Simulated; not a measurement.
# Ge2O10Sr2Mg2, r2SCAN: a self-consistent calculation at fixed positions

Program: an electronic-structure code (development build), plane waves with its own PAW datasets. The cell is a slab in vacuum. It was generated, and needn't be a real material.

## Input

Lengths are in Å, energies in eV and positions fractional. Keys for the starting density, mixing and convergence are left out.

```yaml
crystal:
  lattice:
    - [8.0633, 0.0, 0.0]
    - [3.193741, 6.531804, 0.0]
    - [0.0, 0.0, 20.72288151]
  atoms:
    - { symbol: Ge, position: [0.760863, 0.62384, 0.52834739] }
    - { symbol: Ge, position: [0.266482, 0.135917, 0.58474699] }
    - { symbol: O, position: [0.904749, 0.723979, 0.57474563] }
    - { symbol: O, position: [0.634746, 0.518558, 0.57843412] }
    - { symbol: O, position: [0.124033, 0.016641, 0.53472676] }
    - { symbol: O, position: [0.404758, 0.220684, 0.53558985] }
    - { symbol: Sr, position: [0.263984, 0.631668, 0.5139327] }
    - { symbol: Sr, position: [0.768576, 0.133288, 0.58982538] }
    - { symbol: O, position: [0.258051, 0.111278, 0.41017462] }
    - { symbol: O, position: [0.758935, 0.126452, 0.4688728] }
    - { symbol: Mg, position: [0.993169, 0.125282, 0.43721728] }
    - { symbol: Mg, position: [0.508659, 0.116729, 0.44231286] }
    - { symbol: O, position: [0.597261, 0.811084, 0.46705098] }
    - { symbol: O, position: [0.918345, 0.423918, 0.47094197] }
    - { symbol: O, position: [0.413825, 0.418257, 0.41501613] }
    - { symbol: O, position: [0.094824, 0.81929, 0.41130672] }
kpoints:
  mp_grid: { grid: [3, 3, 1], shift: [0.5, 0.5, 0.0] }
magnetization:
  spin_polarized: false
scf:
  occupations: { method: fermi_dirac, width: 0.0134 }
  lower_state_search: "off"
hamiltonian:
  pseudopotentials: { kind: paw }
  xc: r2scan
efield:
  axis: 3
  dipole_correction: true
basis:
  ecutwfc: 500
```

## Result

- Free energy: -25245.5490 eV per cell, -1577.8468 eV per atom (its zero depends on the PAW datasets)
- Energy extrapolated to zero smearing: -25245.5342 eV per cell
- Valence electrons: 128
- k-points at the start of the run: 5
- Spin: not polarised

Electrons near each atom are the smooth valence density's integral over a sphere (radii in Å: Ge 1.40, O 0.95, Sr 1.40, Mg 1.40). The spheres may overlap, only waves up to 11 Å⁻¹ are summed, and the values aren't ionic charges.

| Atom | Electrons |
|---|---|
| Ge 1 | 13.80 |
| Ge 2 | 13.04 |
| O 3 | 5.56 |
| O 4 | 5.61 |
| O 5 | 5.56 |
| O 6 | 5.65 |
| Sr 7 | 7.94 |
| Sr 8 | 7.94 |
| O 9 | 5.32 |
| O 10 | 5.49 |
| Mg 11 | 9.28 |
| Mg 12 | 9.28 |
| O 13 | 5.52 |
| O 14 | 5.52 |
| O 15 | 5.32 |
| O 16 | 5.31 |

Long-wave Fourier components of the smooth valence density, as its integral over the cell times exp(-iG·r), in electrons:

| h k l | d, Å | Re | Im |
|---|---|---|---|
| 0 0 1 | 20.723 | -117 | 3.33 |
| 0 0 2 | 10.361 | 87.6 | -5.23 |
| 1 0 0 | 7.244 | 0.24 | 1.04 |
| 0 0 3 | 6.908 | -48.7 | 5.07 |
| 1 0 1 | 6.838 | -5.24 | -2.25 |
| 1 0 -1 | 6.838 | 4.93 | -2.29 |
| 0 1 0 | 6.532 | 14.8 | -15.3 |
| 1 1 0 | 6.465 | -7.50 | -7.17 |
| 0 1 1 | 6.230 | -13.5 | 9.89 |
| 0 1 -1 | 6.230 | -11.4 | 15.6 |
| 1 1 1 | 6.171 | 11.2 | 2.14 |
| 1 1 -1 | 6.171 | 3.62 | 11.8 |
| 1 0 2 | 5.937 | 7.68 | 5.29 |
| 1 0 -2 | 5.937 | -7.83 | 5.55 |

This state isn't known to be the ground state.
